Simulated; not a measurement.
# FZn, PBE: a self-consistent calculation at fixed positions

Program: an electronic-structure code (development build), plane waves with its own PAW datasets. The system is an isolated atom, molecule or cluster in a periodic box.

## Input

Lengths are in Å, energies in eV and positions fractional. Keys for the starting density, mixing and convergence are left out.

```yaml
crystal:
  lattice:
    - [11.290689, 0.0, 0.0]
    - [0.0, 12.793826, 0.0]
    - [0.0, 0.0, 11.401091]
  atoms:
    - { symbol: F, position: [0.19427, 0.198237, 0.367066] }
    - { symbol: Zn, position: [0.261952, 0.117259, 0.197629] }
kpoints:
  mp_grid: { grid: [1, 1, 1], shift: [0.0, 0.0, 0.0] }
magnetization:
  spin_polarized: false
scf:
  occupations: { method: fermi_dirac }
  lower_state_search: "off"
hamiltonian:
  pseudopotentials: { kind: paw }
  xc: pbe
basis:
  ecutwfc: 420
```

## Result

- Free energy: -4124.4090 eV per cell, -2062.2045 eV per atom (its zero depends on the PAW datasets)
- Energy extrapolated to zero smearing: -4124.3385 eV per cell
- Valence electrons: 19
- k-points at the start of the run: 1
- Spin: not polarised

Electrons near each atom are the smooth valence density's integral over a sphere (radii in Å: F 0.96, Zn 1.40). The spheres may overlap, only waves up to 11 Å⁻¹ are summed, and the values aren't ionic charges.

| Atom | Electrons |
|---|---|
| F 1 | 6.51 |
| Zn 2 | 10.63 |

Long-wave Fourier components of the smooth valence density, as its integral over the cell times exp(-iG·r), in electrons:

| h k l | d, Å | Re | Im |
|---|---|---|---|
| 0 1 0 | 12.794 | 10.7 | -14.5 |
| 0 0 1 | 11.401 | -1.25 | -16.0 |
| 1 0 0 | 11.291 | 1.64 | -18.0 |
| 0 1 1 | 8.512 | -10.9 | -7.22 |
| 0 1 -1 | 8.512 | 13.1 | 11.5 |
| 1 1 0 | 8.466 | -13.5 | -12.0 |
| 1 -1 0 | 8.466 | 13.9 | -8.50 |
| 1 0 1 | 8.023 | -17.2 | -0.09 |
| 1 0 -1 | 8.023 | 13.3 | 1.98 |
| 1 1 1 | 6.797 | -9.07 | 11.9 |
| 1 1 -1 | 6.797 | 11.3 | -10.9 |
| 1 -1 1 | 6.797 | -10.4 | -14.2 |
| 1 -1 -1 | 6.797 | 5.27 | 8.52 |
| 0 2 0 | 6.397 | -4.45 | -14.7 |

This state isn't known to be the ground state.
